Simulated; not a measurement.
# Ag2Hg2As2S6, r2SCAN: a self-consistent calculation at fixed positions

Program: an electronic-structure code (development build), plane waves with its own PAW datasets. The cell matches entry 9000870 of the Crystallography Open Database, at 1.028 times its volume per atom.

## Input

Lengths are in Å, energies in eV and positions fractional. Keys for the starting density, mixing and convergence are left out.

```yaml
crystal:
  lattice:
    - [-7.802799, 0.0, 0.0]
    - [-1.42506, -5.694166, 3.033898]
    - [-1.42506, 5.694166, 3.033898]
  atoms:
    - { symbol: Ag, position: [0.75, 0.9779, 0.0221] }
    - { symbol: Ag, position: [0.25, 0.0221, 0.9779] }
    - { symbol: Hg, position: [0.2109, 0.7083, 0.3415] }
    - { symbol: Hg, position: [0.7109, 0.3415, 0.7083] }
    - { symbol: As, position: [0.7126, 0.6672, 0.3718] }
    - { symbol: As, position: [0.2126, 0.3718, 0.6672] }
    - { symbol: S, position: [0.5786, 0.4229, 0.4407] }
    - { symbol: S, position: [0.0786, 0.4407, 0.4229] }
    - { symbol: S, position: [0.0172, 0.1856, 0.7538] }
    - { symbol: S, position: [0.5172, 0.7538, 0.1856] }
    - { symbol: S, position: [0.5631, 0.0225, 0.7669] }
    - { symbol: S, position: [0.0631, 0.7669, 0.0225] }
kpoints:
  mp_grid: { grid: [3, 4, 4], shift: [0.5, 0.5, 0.5] }
magnetization:
  spin_polarized: false
scf:
  occupations: { method: gaussian, width: 0.2088 }
  lower_state_search: "off"
hamiltonian:
  pseudopotentials: { kind: paw }
  xc: r2scan
basis:
  ecutwfc: 500
```

## Result

- Free energy: -58029.8906 eV per cell, -4835.8242 eV per atom (its zero depends on the PAW datasets)
- Energy extrapolated to zero smearing: -58029.8906 eV per cell
- Valence electrons: 144
- k-points at the start of the run: 16
- Spin: not polarised

Electrons near each atom are the smooth valence density's integral over a sphere (radii in Å: Ag 1.40, Hg 1.40, As 1.40, S 1.32). The spheres may overlap, only waves up to 11 Å⁻¹ are summed, and the values aren't ionic charges.

| Atom | Electrons |
|---|---|
| Ag 1 | 17.98 |
| Ag 2 | 17.98 |
| Hg 3 | 18.56 |
| Hg 4 | 18.56 |
| As 5 | 14.09 |
| As 6 | 14.09 |
| S 7 | 5.37 |
| S 8 | 5.37 |
| S 9 | 5.32 |
| S 10 | 5.32 |
| S 11 | 5.36 |
| S 12 | 5.36 |

Long-wave Fourier components of the smooth valence density, as its integral over the cell times exp(-iG·r), in electrons:

| h k l | d, Å | Re | Im |
|---|---|---|---|
| 0 1 -1 | 5.694 | 2.28 | 0.00 |
| 0 0 1 | 5.355 | 2.40 | 4.52 |
| 0 1 0 | 5.355 | 2.40 | 4.52 |
| 1 0 1 | 5.339 | -4.83 | 1.60 |
| 1 1 0 | 5.339 | 4.83 | -1.60 |
| 1 1 -1 | 4.433 | -6.37 | 3.03 |
| 1 -1 1 | 4.433 | 6.37 | -3.03 |
| 1 0 -1 | 3.657 | 6.18 | 0.40 |
| 1 -1 0 | 3.657 | -6.18 | -0.40 |
| 2 0 1 | 3.642 | -4.34 | 11.2 |
| 2 1 0 | 3.642 | -4.34 | 11.2 |
| 2 0 0 | 3.531 | -57.5 | -34.6 |
| 0 1 -2 | 3.218 | 56.3 | 11.9 |
| 0 2 -1 | 3.218 | 56.3 | -11.9 |

This state isn't known to be the ground state.
